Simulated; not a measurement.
# Y2Co4, PBE0: a self-consistent calculation at fixed positions

Program: an electronic-structure code (development build), plane waves with its own PAW datasets. The cell matches entry 1540801 of the Crystallography Open Database, at 0.980 times its volume per atom.

## Input

Lengths are in Å, energies in eV and positions fractional. Keys for the starting density, mixing and convergence are left out.

```yaml
crystal:
  lattice:
    - [0.0, 3.5829529, 3.5829529]
    - [3.5829529, 0.0, 3.5829529]
    - [3.5829529, 3.5829529, 0.0]
  atoms:
    - { symbol: "Y", position: [0.0, 0.0, 0.0] }
    - { symbol: "Y", position: [0.25, 0.25, 0.25] }
    - { symbol: Co, position: [0.625, 0.625, 0.625], spin: 3.0 }
    - { symbol: Co, position: [0.125, 0.625, 0.625], spin: -3.0 }
    - { symbol: Co, position: [0.625, 0.625, 0.125], spin: 3.0 }
    - { symbol: Co, position: [0.625, 0.125, 0.625], spin: -3.0 }
kpoints:
  mp_grid: { grid: [4, 4, 4], shift: [0, 0, 0] }
magnetization:
  spin_polarized: true
scf:
  occupations: { method: gaussian, width: 0.192 }
hamiltonian:
  pseudopotentials: { kind: paw }
  xc: pbe0
basis:
  ecutwfc: 420
```

## Result

- Free energy: -28199.3704 eV per cell, -4699.8951 eV per atom (its zero depends on the PAW datasets)
- Energy extrapolated to zero smearing: -28199.3692 eV per cell
- Valence electrons: 90
- k-points at the start of the run: 18
- Spin: collinear
- Total spin moment of the cell: about 4.0 μB

Electrons near each atom are the smooth valence density's integral over a sphere (radii in Å: Y 1.40, Co 1.39). The spheres may overlap, only waves up to 11 Å⁻¹ are summed, and the values aren't ionic charges. The spin moments are the program's own, from other spheres that don't overlap.

| Atom | Electrons | Spin moment, μB |
|---|---|---|
| Y 1 | 9.03 | -0.43 |
| Y 2 | 9.03 | -0.43 |
| Co 3 | 16.81 | 1.59 |
| Co 4 | 16.82 | 1.60 |
| Co 5 | 16.78 | 1.84 |
| Co 6 | 16.81 | 1.59 |

Long-wave Fourier components of the smooth valence density, as its integral over the cell times exp(-iG·r), in electrons:

| h k l | d, Å | Re | Im |
|---|---|---|---|
| 0 1 0 | 4.137 | -13.2 | 13.2 |
| 1 0 0 | 4.137 | -13.2 | 13.2 |
| 1 1 1 | 4.137 | -13.2 | -13.2 |
| 0 0 1 | 4.137 | -13.2 | 13.2 |
| 1 1 0 | 3.583 | 0.00 | 0.06 |
| 0 1 1 | 3.583 | 0.00 | -0.06 |
| 1 0 1 | 3.583 | 0.00 | -0.06 |
| 0 1 -1 | 2.534 | 8.35 | 0.00 |
| 1 0 -1 | 2.534 | 8.35 | 0.00 |
| 1 2 1 | 2.534 | 8.33 | 0.00 |
| 1 -1 0 | 2.534 | 8.34 | 0.00 |
| 2 1 1 | 2.534 | 8.34 | 0.00 |
| 1 1 2 | 2.534 | 8.35 | 0.00 |
| 0 2 1 | 2.161 | 17.8 | 17.8 |

This state isn't known to be the ground state.
